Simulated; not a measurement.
# O6TiHg2, PBE: a self-consistent calculation at fixed positions

Program: an electronic-structure code (development build), plane waves with its own PAW datasets. The cell is a crystal's, with a point defect. It was generated, and needn't be a real material.

## Input

Lengths are in Å, energies in eV and positions fractional. Keys for the starting density, mixing and convergence are left out.

```yaml
crystal:
  lattice:
    - [2.683475, 4.716471, -0.107751]
    - [-2.747486, 4.753428, -0.166254]
    - [-2.676821, 1.463404, 4.455039]
  atoms:
    - { symbol: O, position: [0.659022, 0.097368, 0.720806] }
    - { symbol: O, position: [0.275644, 0.90535, 0.790733] }
    - { symbol: O, position: [0.865614, 0.505752, 0.778141] }
    - { symbol: O, position: [0.711844, 0.134037, 0.208764] }
    - { symbol: O, position: [0.337899, 0.961313, 0.2108] }
    - { symbol: O, position: [0.118495, 0.52005, 0.23144] }
    - { symbol: Ti, position: [0.484049, 0.957581, 0.52807] }
    - { symbol: Hg, position: [0.234839, 0.509206, 0.73374] }
    - { symbol: Hg, position: [0.789644, 0.514573, 0.242491] }
kpoints:
  mp_grid: { grid: [4, 5, 4], shift: [0.5, 0.0, 0.5] }
magnetization:
  spin_polarized: false
scf:
  occupations: { method: methfessel_paxton, width: 0.0395 }
  lower_state_search: "off"
hamiltonian:
  pseudopotentials: { kind: paw }
  xc: pbe
total_charge: 1
basis:
  ecutwfc: 420
```

## Result

- Free energy: -33526.1023 eV per cell, -3725.1225 eV per atom (its zero depends on the PAW datasets)
- Energy extrapolated to zero smearing: -33526.1023 eV per cell
- Valence electrons: 87
- k-points at the start of the run: 40
- Spin: not polarised

Electrons near each atom are the smooth valence density's integral over a sphere (radii in Å: O 0.95, Ti 1.40, Hg 1.40). The spheres may overlap, only waves up to 11 Å⁻¹ are summed, and the values aren't ionic charges.

| Atom | Electrons |
|---|---|
| O 1 | 5.34 |
| O 2 | 5.43 |
| O 3 | 5.48 |
| O 4 | 5.24 |
| O 5 | 5.43 |
| O 6 | 5.53 |
| Ti 7 | 11.82 |
| Hg 8 | 18.36 |
| Hg 9 | 18.68 |

Long-wave Fourier components of the smooth valence density, as its integral over the cell times exp(-iG·r), in electrons:

| h k l | d, Å | Re | Im |
|---|---|---|---|
| 1 1 0 | 4.548 | -17.6 | -2.39 |
| 0 0 1 | 4.523 | -5.26 | 1.68 |
| 1 0 0 | 4.413 | -3.89 | -1.16 |
| 0 1 1 | 4.406 | -8.56 | -0.02 |
| 0 1 0 | 3.972 | -14.8 | 2.71 |
| 1 0 -1 | 3.874 | -14.3 | 5.26 |
| 1 1 1 | 3.778 | -13.9 | 2.18 |
| 1 1 -1 | 2.836 | 23.3 | -4.32 |
| 1 2 1 | 2.741 | 19.4 | 0.62 |
| 1 0 1 | 2.734 | 24.5 | -1.92 |
| 1 -1 -1 | 2.715 | 20.9 | -3.78 |
| 2 1 0 | 2.711 | 13.5 | -0.50 |
| 0 1 2 | 2.698 | 21.9 | -0.81 |
| 1 2 0 | 2.411 | 12.5 | -7.25 |

This state isn't known to be the ground state.
